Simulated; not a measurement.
# Mg2Sn2Ni4, r2SCAN: a self-consistent calculation at fixed positions

Program: an electronic-structure code (development build), plane waves with its own PAW datasets. The cell is a slab in vacuum. It was generated, and needn't be a real material.

## Input

Lengths are in Å, energies in eV and positions fractional. Keys for the starting density, mixing and convergence are left out.

```yaml
crystal:
  lattice:
    - [4.339298, 0.0, 0.0]
    - [2.160018, 3.649832, 0.0]
    - [0.0, 0.0, 23.15318432]
  atoms:
    - { symbol: Mg, position: [0.713599, 0.696509, 0.44236533] }
    - { symbol: Mg, position: [0.01963, 0.94656, 0.59981057] }
    - { symbol: Sn, position: [0.040761, 0.021731, 0.36712013] }
    - { symbol: Sn, position: [0.368021, 0.331531, 0.52406665] }
    - { symbol: Ni, position: [0.388494, 0.33267, 0.40862067], spin: 2.0 }
    - { symbol: Ni, position: [0.672852, 0.659832, 0.55787047], spin: 2.0 }
    - { symbol: Ni, position: [0.059188, 0.967547, 0.48139451], spin: 2.0 }
    - { symbol: Ni, position: [0.34961, 0.327228, 0.63287987], spin: 2.0 }
kpoints:
  mp_grid: { grid: [5, 5, 1], shift: [0.0, 0.5, 0.0] }
magnetization:
  spin_polarized: true
scf:
  occupations: { method: gaussian, width: 0.0111 }
hamiltonian:
  pseudopotentials: { kind: paw }
  xc: r2scan
efield:
  axis: 3
  dipole_correction: true
  amplitude: -0.156
basis:
  ecutwfc: 500
```

## Result

- Free energy: -39309.2117 eV per cell, -4913.6515 eV per atom (its zero depends on the PAW datasets)
- Energy extrapolated to zero smearing: -39309.2117 eV per cell
- Valence electrons: 120
- k-points at the start of the run: 13
- Spin: collinear
- Total spin moment of the cell: about 0.7 μB

Electrons near each atom are the smooth valence density's integral over a sphere (radii in Å: Mg 1.40, Sn 1.40, Ni 1.38). The spheres may overlap, only waves up to 11 Å⁻¹ are summed, and the values aren't ionic charges. The spin moments are the program's own, from other spheres that don't overlap.

| Atom | Electrons | Spin moment, μB |
|---|---|---|
| Mg 1 | 9.30 | 0.00 |
| Mg 2 | 9.20 | 0.00 |
| Sn 3 | 12.26 | 0.03 |
| Sn 4 | 12.59 | 0.01 |
| Ni 5 | 17.69 | 0.19 |
| Ni 6 | 17.69 | 0.04 |
| Ni 7 | 17.74 | 0.11 |
| Ni 8 | 17.37 | 0.26 |

Long-wave Fourier components of the smooth valence density, as its integral over the cell times exp(-iG·r), in electrons:

| h k l | d, Å | Re | Im |
|---|---|---|---|
| 0 0 1 | 23.153 | -102 | 1.97 |
| 0 0 2 | 11.577 | 57.5 | -2.57 |
| 0 0 3 | 7.718 | -10.4 | 1.25 |
| 0 0 4 | 5.788 | -18.5 | 1.14 |
| 0 0 5 | 4.631 | 22.2 | -2.61 |
| 0 0 6 | 3.859 | -9.22 | 1.40 |
| 1 0 0 | 3.734 | -4.53 | -16.8 |
| 1 1 0 | 3.726 | 4.86 | 15.5 |
| 1 0 1 | 3.687 | 4.58 | 4.49 |
| 1 0 -1 | 3.687 | 2.94 | 18.5 |
| 1 1 1 | 3.678 | -7.93 | -18.6 |
| 1 1 -1 | 3.678 | 0.06 | -2.69 |
| 0 1 0 | 3.650 | 1.70 | -10.0 |
| 0 1 1 | 3.605 | -1.45 | -3.11 |

This state isn't known to be the ground state.
